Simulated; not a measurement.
# Zn2P2Eu, PBE: a self-consistent calculation at fixed positions

Program: an electronic-structure code (development build), plane waves with its own PAW datasets. The cell is a known structure type with other elements put in, then strained and with its atoms displaced. It was generated, and needn't be a real material.

## Input

Lengths are in Å, energies in eV and positions fractional. Keys for the starting density, mixing and convergence are left out.

```yaml
crystal:
  lattice:
    - [2.24517, 3.689469, 0.006875]
    - [-2.05978, 3.582434, 0.001426]
    - [0.009226, 0.008113, 6.897005]
  atoms:
    - { symbol: Zn, position: [0.31046, 0.336816, 0.636551] }
    - { symbol: Zn, position: [0.637113, 0.689814, 0.358684] }
    - { symbol: P, position: [0.334052, 0.337113, 0.257903] }
    - { symbol: P, position: [0.677655, 0.681889, 0.752807] }
    - { symbol: Eu, position: [0.023323, 0.998239, 0.982875] }
kpoints:
  mp_grid: { grid: [5, 5, 3], shift: [0.5, 0.0, 0.0] }
magnetization:
  spin_polarized: false
scf:
  occupations: { method: fermi_dirac }
  lower_state_search: "off"
hamiltonian:
  pseudopotentials: { kind: paw }
  xc: pbe
basis:
  ecutwfc: 420
```

## Result

- Free energy: -16912.5802 eV per cell, -3382.5160 eV per atom (its zero depends on the PAW datasets)
- Energy extrapolated to zero smearing: -16912.1382 eV per cell
- Valence electrons: 51
- k-points at the start of the run: 38
- Spin: not polarised

Electrons near each atom are the smooth valence density's integral over a sphere (radii in Å: Zn 1.40, P 1.39, Eu 1.40). The spheres may overlap, only waves up to 11 Å⁻¹ are summed, and the values aren't ionic charges.

| Atom | Electrons |
|---|---|
| Zn 1 | 11.16 |
| Zn 2 | 11.16 |
| P 3 | 4.51 |
| P 4 | 4.54 |
| Eu 5 | 14.76 |

Long-wave Fourier components of the smooth valence density, as its integral over the cell times exp(-iG·r), in electrons:

| h k l | d, Å | Re | Im |
|---|---|---|---|
| 0 0 1 | 6.897 | 0.47 | 1.40 |
| 1 0 0 | 3.785 | -0.78 | -3.18 |
| 1 1 0 | 3.632 | -1.60 | -2.03 |
| 0 1 0 | 3.622 | 0.60 | 0.96 |
| 0 0 2 | 3.449 | 2.71 | 2.57 |
| 1 0 1 | 3.323 | 23.8 | 3.00 |
| 1 0 -1 | 3.314 | 8.38 | -3.51 |
| 1 1 1 | 3.217 | 8.36 | -1.26 |
| 1 1 -1 | 3.211 | 23.7 | -1.12 |
| 0 1 -1 | 3.208 | 6.88 | -0.38 |
| 0 1 1 | 3.205 | 23.4 | 0.40 |
| 1 0 2 | 2.554 | -1.91 | -1.78 |
| 1 0 -2 | 2.545 | 22.8 | -0.96 |
| 1 1 2 | 2.504 | 23.0 | 2.03 |

This state isn't known to be the ground state.
